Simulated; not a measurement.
# In4Hg4, a composed functional: a self-consistent calculation at fixed positions

Program: an electronic-structure code (development build), plane waves with its own PAW datasets. The cell is strained, with displaced atoms. It was generated, and needn't be a real material.

## Input

Lengths are in Å, energies in eV and positions fractional. Keys for the starting density, mixing and convergence are left out.

```yaml
crystal:
  lattice:
    - [5.291373, 3.073946, -0.010142]
    - [-1.722413, 5.065965, -4.295281]
    - [-1.777886, 1.034672, 4.343083]
  atoms:
    - { symbol: In, position: [0.238877, 0.149162, 0.649069] }
    - { symbol: In, position: [0.210748, 0.639619, 0.083963] }
    - { symbol: In, position: [0.781696, 0.389371, 0.903817] }
    - { symbol: In, position: [0.737402, 0.874753, 0.357688] }
    - { symbol: Hg, position: [0.983116, 0.995977, 0.004564] }
    - { symbol: Hg, position: [0.972423, 0.509162, 0.473513] }
    - { symbol: Hg, position: [0.522968, 0.221038, 0.252008] }
    - { symbol: Hg, position: [0.473904, 0.778535, 0.775824] }
kpoints:
  mp_grid: { grid: [3, 3, 4], shift: [0.0, 0.0, 0.5] }
magnetization:
  spin_polarized: false
scf:
  occupations: { method: fermi_dirac }
  lower_state_search: "off"
hamiltonian:
  pseudopotentials: { kind: paw }
  xc: { exchange: rpbe, correlation: pbe }
basis:
  ecutwfc: 420
```

## Result

- Free energy: -77735.4753 eV per cell, -9716.9344 eV per atom (its zero depends on the PAW datasets)
- Energy extrapolated to zero smearing: -77735.4299 eV per cell
- Valence electrons: 132
- k-points at the start of the run: 18
- Spin: not polarised

Electrons near each atom are the smooth valence density's integral over a sphere (radii in Å: In 1.40, Hg 1.40). The spheres may overlap, only waves up to 11 Å⁻¹ are summed, and the values aren't ionic charges.

| Atom | Electrons |
|---|---|
| In 1 | 11.42 |
| In 2 | 11.47 |
| In 3 | 11.48 |
| In 4 | 11.51 |
| Hg 5 | 18.69 |
| Hg 6 | 18.71 |
| Hg 7 | 18.64 |
| Hg 8 | 18.64 |

Long-wave Fourier components of the smooth valence density, as its integral over the cell times exp(-iG·r), in electrons:

| h k l | d, Å | Re | Im |
|---|---|---|---|
| 0 1 0 | 6.485 | 5.21 | 1.84 |
| 1 0 0 | 5.952 | 4.79 | 4.63 |
| 1 1 0 | 4.608 | -5.46 | -0.47 |
| 0 0 1 | 4.492 | 7.21 | -2.42 |
| 0 1 -1 | 4.329 | 24.1 | 3.61 |
| 1 -1 0 | 4.192 | -11.6 | -2.07 |
| 1 1 -1 | 3.967 | -0.99 | -1.35 |
| 1 0 -1 | 3.933 | -8.28 | -0.33 |
| 1 0 1 | 3.316 | 10.4 | -3.29 |
| 0 1 1 | 3.273 | 0.68 | 3.52 |
| 0 2 0 | 3.243 | -0.84 | -0.55 |
| 1 -1 1 | 3.168 | -5.87 | 6.81 |
| 0 2 -1 | 3.090 | 5.16 | 4.80 |
| 1 2 -1 | 3.015 | -2.94 | 4.85 |

This state isn't known to be the ground state.
